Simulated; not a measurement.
# ReSi, PBE: a self-consistent calculation at fixed positions

Program: an electronic-structure code (development build), plane waves with its own PAW datasets. The cell is a known structure type with other elements put in, then strained and with its atoms displaced. It was generated, and needn't be a real material.

## Input

Lengths are in Å, energies in eV and positions fractional. Keys for the starting density, mixing and convergence are left out.

```yaml
crystal:
  lattice:
    - [-0.022463, 2.568758, 2.554371]
    - [2.59784, -0.057552, 2.589459]
    - [2.581987, 2.587994, -0.041699]
  atoms:
    - { symbol: Re, position: [0.309636, 0.19215, 0.244777] }
    - { symbol: Si, position: [0.077991, 0.032001, 0.954779] }
kpoints:
  mp_grid: { grid: [6, 6, 6], shift: [0.0, 0.0, 0.0] }
magnetization:
  spin_polarized: false
scf:
  occupations: { method: fermi_dirac }
  lower_state_search: "off"
hamiltonian:
  pseudopotentials: { kind: paw }
  xc: pbe
basis:
  ecutwfc: 420
```

## Result

- Free energy: -11500.0471 eV per cell, -5750.0235 eV per atom (its zero depends on the PAW datasets)
- Energy extrapolated to zero smearing: -11500.0094 eV per cell
- Valence electrons: 19
- k-points at the start of the run: 112
- Spin: not polarised

Electrons near each atom are the smooth valence density's integral over a sphere (radii in Å: Re 1.40, Si 1.40). The spheres may overlap, only waves up to 11 Å⁻¹ are summed, and the values aren't ionic charges.

| Atom | Electrons |
|---|---|
| Re 1 | 14.13 |
| Si 2 | 4.84 |

Long-wave Fourier components of the smooth valence density, as the integral over the cell of the density times exp(-iG·r), in electrons:

| h k l | d, Å | Re | Im |
|---|---|---|---|
| 0 1 0 | 3.044 | 4.20 | -8.12 |
| 0 0 1 | 3.020 | 1.37 | -7.95 |
| 1 0 0 | 2.990 | -2.00 | -8.19 |
| 1 1 1 | 2.956 | 0.76 | 7.61 |
| 1 0 1 | 2.606 | -5.89 | 2.20 |
| 0 1 1 | 2.601 | -5.73 | -2.68 |
| 1 1 0 | 2.592 | -6.46 | -0.44 |
| 0 1 -1 | 1.865 | 3.86 | 1.30 |
| 1 -1 0 | 1.855 | 3.04 | -2.74 |
| 1 0 -1 | 1.839 | 3.49 | -1.49 |
| 1 2 1 | 1.833 | 3.57 | 1.44 |
| 1 1 2 | 1.827 | 3.48 | 0.19 |
| 2 1 1 | 1.811 | 3.36 | -1.22 |
| 1 -1 1 | 1.589 | -1.98 | -2.07 |

This state isn't known to be the ground state.
